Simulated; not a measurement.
# K2BF6, a composed functional: a self-consistent calculation at fixed positions

Program: an electronic-structure code (development build), plane waves with its own PAW datasets. The cell is a known structure type with other elements put in, at an estimated volume. It was generated, and needn't be a real material.

## Input

Lengths are in Å, energies in eV and positions fractional. Keys for the starting density, mixing and convergence are left out.

```yaml
crystal:
  lattice:
    - [0.0, 4.002905, 4.002905]
    - [4.002905, 0.0, 4.002905]
    - [4.002905, 4.002905, 0.0]
  atoms:
    - { symbol: K, position: [0.25, 0.25, 0.25] }
    - { symbol: K, position: [0.75, 0.75, 0.75] }
    - { symbol: B, position: [0.0, 0.0, 0.0] }
    - { symbol: F, position: [0.7933, 0.2067, 0.2067] }
    - { symbol: F, position: [0.2067, 0.7933, 0.2067] }
    - { symbol: F, position: [0.2067, 0.7933, 0.7933] }
    - { symbol: F, position: [0.7933, 0.2067, 0.7933] }
    - { symbol: F, position: [0.2067, 0.2067, 0.7933] }
    - { symbol: F, position: [0.7933, 0.7933, 0.2067] }
kpoints:
  mp_grid: { grid: [4, 4, 4], shift: [0.0, 0.0, 0.0] }
magnetization:
  spin_polarized: false
scf:
  occupations: { method: fermi_dirac }
  lower_state_search: "off"
hamiltonian:
  pseudopotentials: { kind: paw }
  xc:
    exchange: { pbe: { weight: 1.0, kappa: 0.49, mu: 0.1651 } }
    correlation: pbe
basis:
  ecutwfc: 420
```

## Result

- Free energy: -8009.8470 eV per cell, -889.9830 eV per atom (its zero depends on the PAW datasets)
- Energy extrapolated to zero smearing: -8009.7181 eV per cell
- Valence electrons: 63
- k-points at the start of the run: 8
- Spin: not polarised

Electrons near each atom are the smooth valence density's integral over a sphere (radii in Å: K 1.40, B 1.15, F 0.96). The spheres may overlap, only waves up to 11 Å⁻¹ are summed, and the values aren't ionic charges.

| Atom | Electrons |
|---|---|
| K 1 | 7.82 |
| K 2 | 7.82 |
| B 3 | 3.64 |
| F 4 | 6.66 |
| F 5 | 6.66 |
| F 6 | 6.66 |
| F 7 | 6.66 |
| F 8 | 6.66 |
| F 9 | 6.66 |

Long-wave Fourier components of the smooth valence density, as its integral over the cell times exp(-iG·r), in electrons:

| h k l | d, Å | Re | Im |
|---|---|---|---|
| 0 0 1 | 4.622 | 12.0 | 0.00 |
| 0 1 0 | 4.622 | 12.0 | 0.00 |
| 1 0 0 | 4.622 | 12.0 | 0.00 |
| 1 1 1 | 4.622 | 12.0 | 0.00 |
| 0 1 1 | 4.003 | 3.08 | 0.00 |
| 1 0 1 | 4.003 | 3.08 | 0.00 |
| 1 1 0 | 4.003 | 3.08 | 0.00 |
| 1 2 1 | 2.830 | 2.97 | 0.00 |
| 2 1 1 | 2.830 | 2.97 | 0.00 |
| 0 1 -1 | 2.830 | 2.97 | 0.00 |
| 1 0 -1 | 2.830 | 2.97 | 0.00 |
| 1 1 2 | 2.830 | 2.97 | 0.00 |
| 1 -1 0 | 2.830 | 2.97 | 0.00 |
| 0 1 2 | 2.414 | -1.18 | 0.00 |

This state isn't known to be the ground state.
